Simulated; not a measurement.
# Au2LaSn2, PBE: a self-consistent calculation at fixed positions

Program: an electronic-structure code (development build), plane waves with its own PAW datasets. The cell is a known structure type with other elements put in, then strained and with its atoms displaced. It was generated, and needn't be a real material.

## Input

Lengths are in Å, energies in eV and positions fractional. Keys for the starting density, mixing and convergence are left out.

```yaml
crystal:
  lattice:
    - [-0.090575, 4.625651, 0.102942]
    - [4.491107, -0.090575, 0.023751]
    - [2.171808, 2.144197, -5.720428]
  atoms:
    - { symbol: Au, position: [0.791589, 0.260523, 0.501849] }
    - { symbol: Au, position: [0.25051, 0.729751, 0.483075] }
    - { symbol: La, position: [0.961514, 0.023643, 0.023245] }
    - { symbol: Sn, position: [0.395612, 0.386418, 0.204124] }
    - { symbol: Sn, position: [0.598882, 0.655529, 0.773025] }
kpoints:
  mp_grid: { grid: [4, 4, 3], shift: [0.5, 0.0, 0.0] }
magnetization:
  spin_polarized: false
scf:
  occupations: { method: fermi_dirac, width: 0.0182 }
  lower_state_search: "off"
hamiltonian:
  pseudopotentials: { kind: paw }
  xc: pbe
basis:
  ecutwfc: 420
```

## Result

- Free energy: -44599.2438 eV per cell, -8919.8488 eV per atom (its zero depends on the PAW datasets)
- Energy extrapolated to zero smearing: -44599.2430 eV per cell
- Valence electrons: 77
- k-points at the start of the run: 24
- Spin: not polarised

Electrons near each atom are the smooth valence density's integral over a sphere (radii in Å: Au 1.40, La 1.40, Sn 1.40). The spheres may overlap, only waves up to 11 Å⁻¹ are summed, and the values aren't ionic charges.

| Atom | Electrons |
|---|---|
| Au 1 | 17.87 |
| Au 2 | 17.87 |
| La 3 | 8.17 |
| Sn 4 | 12.51 |
| Sn 5 | 12.47 |

Long-wave Fourier components of the smooth valence density, as its integral over the cell times exp(-iG·r), in electrons:

| h k l | d, Å | Re | Im |
|---|---|---|---|
| 0 0 1 | 5.779 | -20.0 | -2.38 |
| 1 0 0 | 4.356 | -6.84 | 0.77 |
| 1 0 1 | 4.226 | -14.8 | -0.31 |
| 0 1 0 | 4.200 | -10.3 | 0.77 |
| 0 1 1 | 4.168 | -7.49 | -0.38 |
| 1 -1 0 | 3.286 | -3.73 | 8.42 |
| 1 1 1 | 3.156 | -2.45 | 0.33 |
| 1 0 -1 | 3.025 | 8.80 | 1.47 |
| 0 1 -1 | 2.940 | 13.9 | -1.91 |
| 0 1 2 | 2.907 | 3.05 | -2.15 |
| 1 0 2 | 2.897 | 16.7 | 0.80 |
| 0 0 2 | 2.890 | 11.7 | -1.03 |
| 1 -1 -1 | 2.885 | 31.7 | -2.36 |
| 1 -1 1 | 2.829 | 25.5 | -1.67 |

This state isn't known to be the ground state.
